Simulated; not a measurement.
# Sc10Sn6, PBE: a self-consistent calculation at fixed positions

Program: an electronic-structure code (development build), plane waves with its own PAW datasets. The cell is disordered. It was generated, and needn't be a real material.

## Input

Lengths are in Å, energies in eV and positions fractional. Keys for the starting density, mixing and convergence are left out.

```yaml
crystal:
  lattice:
    - [5.553005, 0.29302, -0.999599]
    - [-0.184341, 7.81616, 1.729604]
    - [0.663551, 1.252045, 9.096553]
  atoms:
    - { symbol: Sc, position: [0.560193, 0.142704, 0.182941] }
    - { symbol: Sc, position: [0.348511, 0.769995, 0.629284] }
    - { symbol: Sc, position: [0.84123, 0.73705, 0.81049] }
    - { symbol: Sc, position: [0.175447, 0.014399, 0.899672] }
    - { symbol: Sc, position: [0.756755, 0.13938, 0.645611] }
    - { symbol: Sc, position: [0.49963, 0.33751, 0.819766] }
    - { symbol: Sc, position: [0.258579, 0.808821, 0.25936] }
    - { symbol: Sc, position: [0.753823, 0.838935, 0.093606] }
    - { symbol: Sc, position: [0.240481, 0.265904, 0.529392] }
    - { symbol: Sc, position: [1.0e-06, 0.325187, 0.987357] }
    - { symbol: Sn, position: [0.982476, 0.008185, 0.425259] }
    - { symbol: Sn, position: [0.318095, 0.650168, 0.959935] }
    - { symbol: Sn, position: [0.574488, 0.549361, 0.490937] }
    - { symbol: Sn, position: [0.590526, 0.481096, 0.226005] }
    - { symbol: Sn, position: [0.0047, 0.494881, 0.65604] }
    - { symbol: Sn, position: [0.066437, 0.491278, 0.219757] }
kpoints:
  mp_grid: { grid: [3, 3, 2], shift: [0.0, 0.0, 0.0] }
magnetization:
  spin_polarized: false
scf:
  occupations: { method: fermi_dirac }
  lower_state_search: "off"
hamiltonian:
  pseudopotentials: { kind: paw }
  xc: pbe
basis:
  ecutwfc: 420
```

## Result

- Free energy: -57502.7031 eV per cell, -3593.9189 eV per atom (its zero depends on the PAW datasets)
- Energy extrapolated to zero smearing: -57502.3578 eV per cell
- Valence electrons: 194
- k-points at the start of the run: 10
- Spin: not polarised

Electrons near each atom are the smooth valence density's integral over a sphere (radii in Å: Sc 1.40, Sn 1.40). The spheres may overlap, only waves up to 11 Å⁻¹ are summed, and the values aren't ionic charges.

| Atom | Electrons |
|---|---|
| Sc 1 | 9.46 |
| Sc 2 | 9.56 |
| Sc 3 | 9.55 |
| Sc 4 | 9.52 |
| Sc 5 | 9.51 |
| Sc 6 | 9.54 |
| Sc 7 | 9.56 |
| Sc 8 | 9.51 |
| Sc 9 | 9.61 |
| Sc 10 | 9.54 |
| Sn 11 | 12.31 |
| Sn 12 | 12.50 |
| Sn 13 | 12.52 |
| Sn 14 | 12.56 |
| Sn 15 | 12.48 |
| Sn 16 | 12.53 |

Long-wave Fourier components of the smooth valence density, as the integral over the cell of the density times exp(-iG·r), in electrons:

| h k l | d, Å | Re | Im |
|---|---|---|---|
| 0 0 1 | 8.600 | 0.43 | -0.47 |
| 0 1 0 | 7.515 | -23.6 | 4.84 |
| 0 1 1 | 6.976 | 3.01 | 8.84 |
| 1 0 0 | 5.622 | 4.92 | -7.44 |
| 1 0 -1 | 4.936 | -2.62 | -9.06 |
| 0 1 -1 | 4.885 | -2.19 | 5.90 |
| 1 1 0 | 4.556 | 16.8 | -0.85 |
| 1 -1 -1 | 4.506 | -10.6 | 0.30 |
| 1 0 1 | 4.505 | 1.18 | 4.45 |
| 0 1 2 | 4.453 | 6.44 | 7.81 |
| 1 -1 0 | 4.449 | 2.24 | 4.67 |
| 0 0 2 | 4.300 | -3.74 | -12.5 |
| 1 1 1 | 4.259 | -10.7 | 1.54 |
| 0 2 1 | 3.985 | -8.40 | -12.3 |

This state isn't known to be the ground state.
